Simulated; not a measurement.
# Tb2Se8K2Ge2, a composed functional: a self-consistent calculation at fixed positions

Program: an electronic-structure code (development build), plane waves with its own PAW datasets. The cell is a slab in vacuum. It was generated, and needn't be a real material.

## Input

Lengths are in Å, energies in eV and positions fractional. Keys for the starting density, mixing and convergence are left out.

```yaml
crystal:
  lattice:
    - [6.652077, 0.0, 0.0]
    - [-0.098903, 8.66455, 0.0]
    - [0.0, 0.0, 22.05718079]
  atoms:
    - { symbol: Tb, position: [0.256617, 0.392552, 0.57028767] }
    - { symbol: Tb, position: [0.748667, 0.391491, 0.44542956] }
    - { symbol: Se, position: [0.266571, 0.814114, 0.38536203] }
    - { symbol: Se, position: [0.768552, 0.945852, 0.61463797] }
    - { symbol: Se, position: [0.273031, 0.415103, 0.39719785] }
    - { symbol: Se, position: [0.763748, 0.351039, 0.60140549] }
    - { symbol: Se, position: [0.012449, 0.110293, 0.50785825] }
    - { symbol: Se, position: [0.537713, 0.627722, 0.50126541] }
    - { symbol: Se, position: [0.992232, 0.626562, 0.49338266] }
    - { symbol: Se, position: [0.495882, 0.142984, 0.49872436] }
    - { symbol: K, position: [0.239881, 0.891141, 0.58224267] }
    - { symbol: K, position: [0.776213, 0.877847, 0.42086289] }
    - { symbol: Ge, position: [0.256148, 0.617864, 0.4406224] }
    - { symbol: Ge, position: [0.749105, 0.138347, 0.55310651] }
kpoints:
  mp_grid: { grid: [3, 2, 1], shift: [0.0, 0.5, 0.0] }
magnetization:
  spin_polarized: false
scf:
  occupations: { method: gaussian, width: 0.2474 }
  lower_state_search: "off"
hamiltonian:
  pseudopotentials: { kind: paw }
  xc:
    exchange: { pbe: { weight: 1.0, kappa: 1.062, mu: 0.1642 } }
    correlation: pbe
efield:
  axis: 3
  dipole_correction: true
basis:
  ecutwfc: 420
```

## Result

- Free energy: -74877.2547 eV per cell, -5348.3753 eV per atom (its zero depends on the PAW datasets)
- Energy extrapolated to zero smearing: -74876.2975 eV per cell
- Valence electrons: 212
- k-points at the start of the run: 3
- Spin: not polarised

Electrons near each atom are the smooth valence density's integral over a sphere (radii in Å: Tb 1.40, Se 1.40, K 1.40, Ge 1.40). The spheres may overlap, only waves up to 11 Å⁻¹ are summed, and the values aren't ionic charges.

| Atom | Electrons |
|---|---|
| Tb 1 | 16.71 |
| Tb 2 | 16.80 |
| Se 3 | 15.22 |
| Se 4 | 15.15 |
| Se 5 | 15.34 |
| Se 6 | 15.18 |
| Se 7 | 15.41 |
| Se 8 | 15.16 |
| Se 9 | 15.37 |
| Se 10 | 15.37 |
| K 11 | 7.83 |
| K 12 | 7.84 |
| Ge 13 | 14.37 |
| Ge 14 | 14.51 |

Long-wave Fourier components of the smooth valence density, as its integral over the cell times exp(-iG·r), in electrons:

| h k l | d, Å | Re | Im |
|---|---|---|---|
| 0 0 1 | 22.057 | -189 | 1.34 |
| 0 0 2 | 11.029 | 130 | -2.04 |
| 0 1 0 | 8.665 | -18.0 | -12.9 |
| 0 1 1 | 8.065 | 34.6 | 27.7 |
| 0 1 -1 | 8.065 | 0.87 | -0.96 |
| 0 0 3 | 7.352 | -59.0 | 1.71 |
| 0 1 2 | 6.813 | -44.1 | -37.5 |
| 0 1 -2 | 6.813 | 11.5 | 10.1 |
| 1 0 0 | 6.652 | 0.01 | 2.75 |
| 1 0 1 | 6.368 | -26.0 | 0.23 |
| 1 0 -1 | 6.368 | 25.9 | -7.48 |
| 1 0 2 | 5.696 | 37.1 | 0.07 |
| 1 0 -2 | 5.696 | -37.1 | 11.7 |
| 0 1 3 | 5.606 | 42.0 | 38.1 |

This state isn't known to be the ground state.
